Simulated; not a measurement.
# H2Hf, PBE: a self-consistent calculation at fixed positions

Program: an electronic-structure code (development build), plane waves with its own PAW datasets. The cell matches entry 2310961 of the Crystallography Open Database, at 0.999 times its volume per atom.

## Input

Lengths are in Å, energies in eV and positions fractional. Keys for the starting density, mixing and convergence are left out.

```yaml
crystal:
  lattice:
    - [-1.738166, 1.738166, 2.179455]
    - [1.738166, -1.738166, 2.179455]
    - [1.738166, 1.738166, -2.179455]
  atoms:
    - { symbol: H, position: [0.75, 0.25, 0.5] }
    - { symbol: H, position: [0.25, 0.75, 0.5] }
    - { symbol: Hf, position: [0.0, 0.0, 0.0] }
kpoints:
  mp_grid: { grid: [7, 7, 7], shift: [0.0, 0.0, 0.0] }
magnetization:
  spin_polarized: false
scf:
  occupations: { method: gaussian, width: 0.0106 }
  lower_state_search: "off"
hamiltonian:
  pseudopotentials: { kind: paw }
  xc: pbe
basis:
  ecutwfc: 420
```

## Result

- Free energy: -15754.5247 eV per cell, -5251.5082 eV per atom (its zero depends on the PAW datasets)
- Energy extrapolated to zero smearing: -15754.5247 eV per cell
- Valence electrons: 28
- k-points at the start of the run: 40
- Spin: not polarised

Electrons near each atom are the smooth valence density's integral over a sphere (radii in Å: H 0.66, Hf 1.40). The spheres may overlap, only waves up to 11 Å⁻¹ are summed, and the values aren't ionic charges.

| Atom | Electrons |
|---|---|
| H 1 | 0.74 |
| H 2 | 0.74 |
| Hf 3 | 24.13 |

Long-wave Fourier components of the smooth valence density, as its integral over the cell times exp(-iG·r), in electrons:

| h k l | d, Å | Re | Im |
|---|---|---|---|
| 0 1 -1 | 2.718 | 16.2 | 0.00 |
| 1 0 0 | 2.718 | 16.2 | 0.00 |
| 0 1 0 | 2.718 | 16.2 | 0.00 |
| 1 0 -1 | 2.718 | 16.2 | 0.00 |
| 0 0 1 | 2.458 | 13.8 | 0.00 |
| 1 -1 0 | 2.458 | 13.8 | 0.00 |
| 1 1 -1 | 2.179 | 12.3 | 0.00 |
| 1 -1 1 | 1.738 | 10.8 | 0.00 |
| 1 -1 -1 | 1.738 | 10.8 | 0.00 |
| 1 1 0 | 1.631 | 9.81 | 0.00 |
| 1 1 -2 | 1.631 | 9.81 | 0.00 |
| 0 2 -1 | 1.631 | 9.81 | 0.00 |
| 2 0 -1 | 1.631 | 9.81 | 0.00 |
| 0 1 1 | 1.464 | 7.46 | 0.00 |

This state isn't known to be the ground state.
